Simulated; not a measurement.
# F6K3Be, a composed functional: a self-consistent calculation at fixed positions

Program: an electronic-structure code (development build), plane waves with its own PAW datasets. The cell is a known structure type with other elements put in, then strained and with its atoms displaced. It was generated, and needn't be a real material.

## Input

Lengths are in Å, energies in eV and positions fractional. Keys for the starting density, mixing and convergence are left out.

```yaml
crystal:
  lattice:
    - [0.007723, 4.32996, 4.330085]
    - [4.335746, 0.014812, 4.322996]
    - [4.347131, 4.334257, 0.003427]
  atoms:
    - { symbol: F, position: [0.772149, 0.231651, 0.215533] }
    - { symbol: F, position: [0.215208, 0.789979, 0.216468] }
    - { symbol: F, position: [0.215979, 0.794028, 0.775963] }
    - { symbol: F, position: [0.774222, 0.223177, 0.776061] }
    - { symbol: F, position: [0.224544, 0.205668, 0.77719] }
    - { symbol: F, position: [0.772205, 0.780239, 0.215651] }
    - { symbol: K, position: [0.238661, 0.253147, 0.241693] }
    - { symbol: K, position: [0.756643, 0.757971, 0.746356] }
    - { symbol: K, position: [0.503481, 0.493875, 0.505451] }
    - { symbol: Be, position: [0.991604, 0.990471, 0.020695] }
kpoints:
  mp_grid: { grid: [4, 4, 4], shift: [0.5, 0.5, 0.0] }
magnetization:
  spin_polarized: false
scf:
  occupations: { method: gaussian, width: 0.0115 }
  lower_state_search: "off"
hamiltonian:
  pseudopotentials: { kind: paw }
  xc: { exchange: r2scan, correlation: pbe }
basis:
  ecutwfc: 500
```

## Result

- Free energy: -9588.1562 eV per cell, -958.8156 eV per atom (its zero depends on the PAW datasets)
- Energy extrapolated to zero smearing: -9588.1542 eV per cell
- Valence electrons: 71
- k-points at the start of the run: 32
- Spin: not polarised

Electrons near each atom are the smooth valence density's integral over a sphere (radii in Å: F 0.96, K 1.40, Be 1.31). The spheres may overlap, only waves up to 11 Å⁻¹ are summed, and the values aren't ionic charges.

| Atom | Electrons |
|---|---|
| F 1 | 6.69 |
| F 2 | 6.70 |
| F 3 | 6.67 |
| F 4 | 6.67 |
| F 5 | 6.66 |
| F 6 | 6.70 |
| K 7 | 7.79 |
| K 8 | 7.79 |
| K 9 | 8.00 |
| Be 10 | 2.18 |

Long-wave Fourier components of the smooth valence density, as its integral over the cell times exp(-iG·r), in electrons:

| h k l | d, Å | Re | Im |
|---|---|---|---|
| 1 1 1 | 5.009 | 0.09 | 0.26 |
| 0 0 1 | 5.003 | 1.59 | 0.26 |
| 1 0 0 | 4.997 | 1.41 | 0.43 |
| 0 1 0 | 4.986 | 2.50 | -0.39 |
| 0 1 1 | 4.338 | 8.04 | 1.19 |
| 1 1 0 | 4.325 | 8.09 | -0.83 |
| 1 0 1 | 4.325 | 7.99 | -0.55 |
| 1 1 2 | 3.069 | 6.10 | 0.82 |
| 1 0 -1 | 3.064 | 6.05 | 0.06 |
| 2 1 1 | 3.062 | 5.89 | -1.06 |
| 1 2 1 | 3.061 | 6.59 | -0.58 |
| 1 -1 0 | 3.056 | 6.28 | -2.19 |
| 0 1 -1 | 3.054 | 6.41 | -1.02 |
| 0 1 2 | 2.617 | -6.98 | 0.37 |

This state isn't known to be the ground state.
